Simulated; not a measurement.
# Si4Ni4Nd2, a composed functional: a self-consistent calculation at fixed positions

Program: an electronic-structure code (development build), plane waves with its own PAW datasets. The cell is disordered. It was generated, and needn't be a real material.

## Input

Lengths are in Å, energies in eV and positions fractional. Keys for the starting density, mixing and convergence are left out.

```yaml
crystal:
  lattice:
    - [5.159484, 0.208586, 0.106858]
    - [0.341222, 5.732486, -0.40492]
    - [0.501196, -0.264135, 5.603236]
  atoms:
    - { symbol: Si, position: [0.744199, 0.04818, 0.284094] }
    - { symbol: Si, position: [0.942052, 0.73825, 0.033294] }
    - { symbol: Si, position: [0.76588, 0.361051, 0.083381] }
    - { symbol: Si, position: [0.872174, 0.285648, 0.674544] }
    - { symbol: Ni, position: [0.292049, 0.907167, 0.827077] }
    - { symbol: Ni, position: [0.853005, 0.584445, 0.427105] }
    - { symbol: Ni, position: [0.75984, 0.915291, 0.731654] }
    - { symbol: Ni, position: [0.191444, 0.258894, 0.349079] }
    - { symbol: Nd, position: [0.345974, 0.758818, 0.321885] }
    - { symbol: Nd, position: [0.342779, 0.39948, 0.820174] }
kpoints:
  mp_grid: { grid: [4, 3, 3], shift: [0.0, 0.0, 0.0] }
magnetization:
  spin_polarized: false
scf:
  occupations: { method: fermi_dirac, width: 0.033 }
  lower_state_search: "off"
hamiltonian:
  pseudopotentials: { kind: paw }
  xc: { exchange: b88, correlation: vwn5 }
basis:
  ecutwfc: 420
```

## Result

- Free energy: -40976.1681 eV per cell, -4097.6168 eV per atom (its zero depends on the PAW datasets)
- Energy extrapolated to zero smearing: -40976.0990 eV per cell
- Valence electrons: 116
- k-points at the start of the run: 19
- Spin: not polarised

Electrons near each atom are the smooth valence density's integral over a sphere (radii in Å: Si 1.40, Ni 1.38, Nd 1.40). The spheres may overlap, only waves up to 11 Å⁻¹ are summed, and the values aren't ionic charges.

| Atom | Electrons |
|---|---|
| Si 1 | 3.62 |
| Si 2 | 3.84 |
| Si 3 | 3.82 |
| Si 4 | 3.83 |
| Ni 5 | 17.58 |
| Ni 6 | 17.93 |
| Ni 7 | 17.74 |
| Ni 8 | 17.65 |
| Nd 9 | 11.73 |
| Nd 10 | 11.80 |

Long-wave Fourier components of the smooth valence density, as its integral over the cell times exp(-iG·r), in electrons:

| h k l | d, Å | Re | Im |
|---|---|---|---|
| 0 1 0 | 5.686 | 4.62 | 10.9 |
| 0 0 1 | 5.556 | -15.4 | 8.14 |
| 1 0 0 | 5.103 | 5.14 | -10.9 |
| 0 1 -1 | 4.244 | 22.3 | -21.9 |
| 1 1 0 | 4.027 | -22.1 | -7.39 |
| 1 0 1 | 4.005 | -18.3 | -20.0 |
| 0 1 1 | 3.749 | 1.08 | 23.0 |
| 1 -1 0 | 3.603 | 6.59 | 0.76 |
| 1 0 -1 | 3.552 | -5.30 | 0.21 |
| 1 -1 1 | 3.277 | -10.1 | 0.69 |
| 1 1 1 | 3.272 | 4.82 | 14.3 |
| 1 1 -1 | 3.249 | 34.8 | -3.38 |
| 0 2 0 | 2.843 | -0.50 | 21.1 |
| 1 -1 -1 | 2.821 | -2.84 | 1.94 |

This state isn't known to be the ground state.
